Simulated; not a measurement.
# Cu4Sb4S8, r2SCAN +U: a self-consistent calculation at fixed positions

Program: an electronic-structure code (development build), plane waves with its own PAW datasets. The cell is strained, with displaced atoms. It was generated, and needn't be a real material.

## Input

Lengths are in Å, energies in eV and positions fractional. Keys for the starting density, mixing and convergence are left out.

```yaml
crystal:
  lattice:
    - [6.065855, 0.062177, -0.038896]
    - [0.039155, 3.831927, -0.008061]
    - [-0.09359, -0.0308, 14.672285]
  atoms:
    - { symbol: Cu, position: [0.742071, 0.751739, 0.180383] }
    - { symbol: Cu, position: [0.757119, 0.225264, 0.664575] }
    - { symbol: Cu, position: [0.261466, 0.747028, 0.327355] }
    - { symbol: Cu, position: [0.239427, 0.209414, 0.817682] }
    - { symbol: Sb, position: [0.233379, 0.229354, 0.059498] }
    - { symbol: Sb, position: [0.295042, 0.746911, 0.569133] }
    - { symbol: Sb, position: [0.741028, 0.25598, 0.442424] }
    - { symbol: Sb, position: [0.750285, 0.757163, 0.936748] }
    - { symbol: S, position: [0.632247, 0.248609, 0.099972] }
    - { symbol: S, position: [0.884974, 0.78234, 0.59905] }
    - { symbol: S, position: [0.116466, 0.25937, 0.398345] }
    - { symbol: S, position: [0.370961, 0.767315, 0.902767] }
    - { symbol: S, position: [0.117061, 0.744067, 0.174912] }
    - { symbol: S, position: [0.369913, 0.24742, 0.67296] }
    - { symbol: S, position: [0.619962, 0.752994, 0.318019] }
    - { symbol: S, position: [0.876579, 0.243952, 0.827528] }
kpoints:
  mp_grid: { grid: [3, 5, 2], shift: [0.0, 0.0, 0.0] }
magnetization:
  spin_polarized: false
scf:
  occupations: { method: gaussian, width: 0.0384 }
  lower_state_search: "off"
hamiltonian:
  pseudopotentials: { kind: paw }
  xc: r2scan
  hubbard:
    projectors: all-electron-ortho-atomic
    sites: [{ species: Cu, l: d, u: 5.15, j: 0.73 }]
basis:
  ecutwfc: 500
```

## Result

- Free energy: -59770.5887 eV per cell, -3735.6618 eV per atom (its zero depends on the PAW datasets)
- Energy extrapolated to zero smearing: -59770.5887 eV per cell
- Valence electrons: 184
- k-points at the start of the run: 16
- Spin: not polarised

Electrons near each atom are the smooth valence density's integral over a sphere (radii in Å: Cu 1.40, Sb 1.40, S 1.32). The spheres may overlap, only waves up to 11 Å⁻¹ are summed, and the values aren't ionic charges.

| Atom | Electrons |
|---|---|
| Cu 1 | 18.89 |
| Cu 2 | 18.79 |
| Cu 3 | 18.77 |
| Cu 4 | 18.79 |
| Sb 5 | 12.89 |
| Sb 6 | 12.97 |
| Sb 7 | 12.92 |
| Sb 8 | 12.98 |
| S 9 | 5.37 |
| S 10 | 5.48 |
| S 11 | 5.41 |
| S 12 | 5.45 |
| S 13 | 5.34 |
| S 14 | 5.47 |
| S 15 | 5.43 |
| S 16 | 5.40 |

Eigenvalues of the Hubbard occupation matrices (for one spin):

- Cu 1 3d: 0.98 0.98 0.98 0.99 0.99
- Cu 2 3d: 0.98 0.98 0.99 0.99 0.99
- Cu 3 3d: 0.98 0.98 0.98 0.99 0.99
- Cu 4 3d: 0.98 0.98 0.99 0.99 0.99

Long-wave Fourier components of the smooth valence density, as the integral over the cell of the density times exp(-iG·r), in electrons:

| h k l | d, Å | Re | Im |
|---|---|---|---|
| 0 0 1 | 14.671 | -2.18 | 0.53 |
| 0 0 2 | 7.336 | -10.3 | -2.35 |
| 1 0 0 | 6.064 | -2.20 | 0.63 |
| 1 0 -1 | 5.630 | -1.48 | -3.15 |
| 1 0 1 | 5.580 | 2.30 | 1.09 |
| 0 0 3 | 4.890 | 2.15 | 4.30 |
| 1 0 -2 | 4.704 | -25.4 | 1.70 |
| 1 0 2 | 4.645 | 22.7 | 3.71 |
| 0 1 0 | 3.831 | 8.70 | 0.69 |
| 1 0 -3 | 3.831 | 1.51 | 0.72 |
| 1 0 3 | 3.783 | -13.5 | -7.63 |
| 0 1 -1 | 3.711 | -42.0 | -5.15 |
| 0 1 1 | 3.703 | 47.3 | 8.02 |
| 0 0 4 | 3.668 | -34.0 | -1.64 |

This state isn't known to be the ground state.
